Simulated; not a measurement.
# MnCs2F6, PBE +U: a self-consistent calculation at fixed positions

Program: an electronic-structure code (development build), plane waves with its own PAW datasets. The cell is a known structure type with other elements put in, at an estimated volume. It was generated, and needn't be a real material.

## Input

Lengths are in Å, energies in eV and positions fractional. Keys for the starting density, mixing and convergence are left out.

```yaml
crystal:
  lattice:
    - [0.0, 4.48303567, 4.48303567]
    - [4.48303567, 0.0, 4.48303567]
    - [4.48303567, 4.48303567, 0.0]
  atoms:
    - { symbol: Mn, position: [0.0, 0.0, 0.0], spin: 3.0 }
    - { symbol: Cs, position: [0.25, 0.25, 0.25] }
    - { symbol: Cs, position: [0.75, 0.75, 0.75] }
    - { symbol: F, position: [0.792654857, 0.207345143, 0.207345143] }
    - { symbol: F, position: [0.207345143, 0.792654857, 0.792654857] }
    - { symbol: F, position: [0.207345143, 0.792654857, 0.207345143] }
    - { symbol: F, position: [0.792654857, 0.207345143, 0.792654857] }
    - { symbol: F, position: [0.207345143, 0.207345143, 0.792654857] }
    - { symbol: F, position: [0.792654857, 0.792654857, 0.207345143] }
kpoints:
  mp_grid: { grid: [4, 4, 4], shift: [0.0, 0.0, 0.0] }
magnetization:
  spin_polarized: true
scf:
  occupations: { method: fermi_dirac }
hamiltonian:
  pseudopotentials: { kind: paw }
  xc: pbe
  hubbard:
    projectors: all-electron-ortho-atomic
    sites: [{ species: Mn, l: d, u_eff: 5.43 }]
basis:
  ecutwfc: 420
```

## Result

- Free energy: -20095.0265 eV per cell, -2232.7807 eV per atom (its zero depends on the PAW datasets)
- Energy extrapolated to zero smearing: -20095.0265 eV per cell
- Valence electrons: 75
- k-points at the start of the run: 8
- Spin: collinear
- Total spin moment of the cell: about 3.0 μB

Electrons near each atom are the smooth valence density's integral over a sphere (radii in Å: Mn 1.40, Cs 1.40, F 0.96). The spheres may overlap, only waves up to 11 Å⁻¹ are summed, and the values aren't ionic charges. The spin moments are the program's own, from other spheres that don't overlap.

| Atom | Electrons | Spin moment, μB |
|---|---|---|
| Mn 1 | 15.82 | 2.72 |
| Cs 2 | 6.69 | 0.00 |
| Cs 3 | 6.69 | 0.00 |
| F 4 | 6.69 | -0.03 |
| F 5 | 6.69 | -0.03 |
| F 6 | 6.69 | -0.03 |
| F 7 | 6.69 | -0.03 |
| F 8 | 6.69 | -0.03 |
| F 9 | 6.69 | -0.03 |

Eigenvalues of the Hubbard occupation matrices (spin up; spin down):

- Mn 1 3d: 0.47 0.47 0.99 0.99 0.99; 0.10 0.10 0.10 0.27 0.27

Long-wave Fourier components of the smooth valence density, as its integral over the cell times exp(-iG·r), in electrons:

| h k l | d, Å | Re | Im |
|---|---|---|---|
| 0 0 1 | 5.177 | 23.0 | 0.00 |
| 0 1 0 | 5.177 | 23.0 | 0.00 |
| 1 0 0 | 5.177 | 23.0 | 0.00 |
| 1 1 1 | 5.177 | 23.0 | 0.00 |
| 0 1 1 | 4.483 | 15.9 | 0.00 |
| 1 0 1 | 4.483 | 15.9 | 0.00 |
| 1 1 0 | 4.483 | 15.9 | 0.00 |
| 1 2 1 | 3.170 | 8.90 | 0.00 |
| 2 1 1 | 3.170 | 8.90 | 0.00 |
| 0 1 -1 | 3.170 | 8.90 | 0.00 |
| 1 0 -1 | 3.170 | 8.90 | 0.00 |
| 1 1 2 | 3.170 | 8.90 | 0.00 |
| 1 -1 0 | 3.170 | 8.90 | 0.00 |
| 0 1 2 | 2.703 | 7.42 | 0.00 |

This state isn't known to be the ground state.
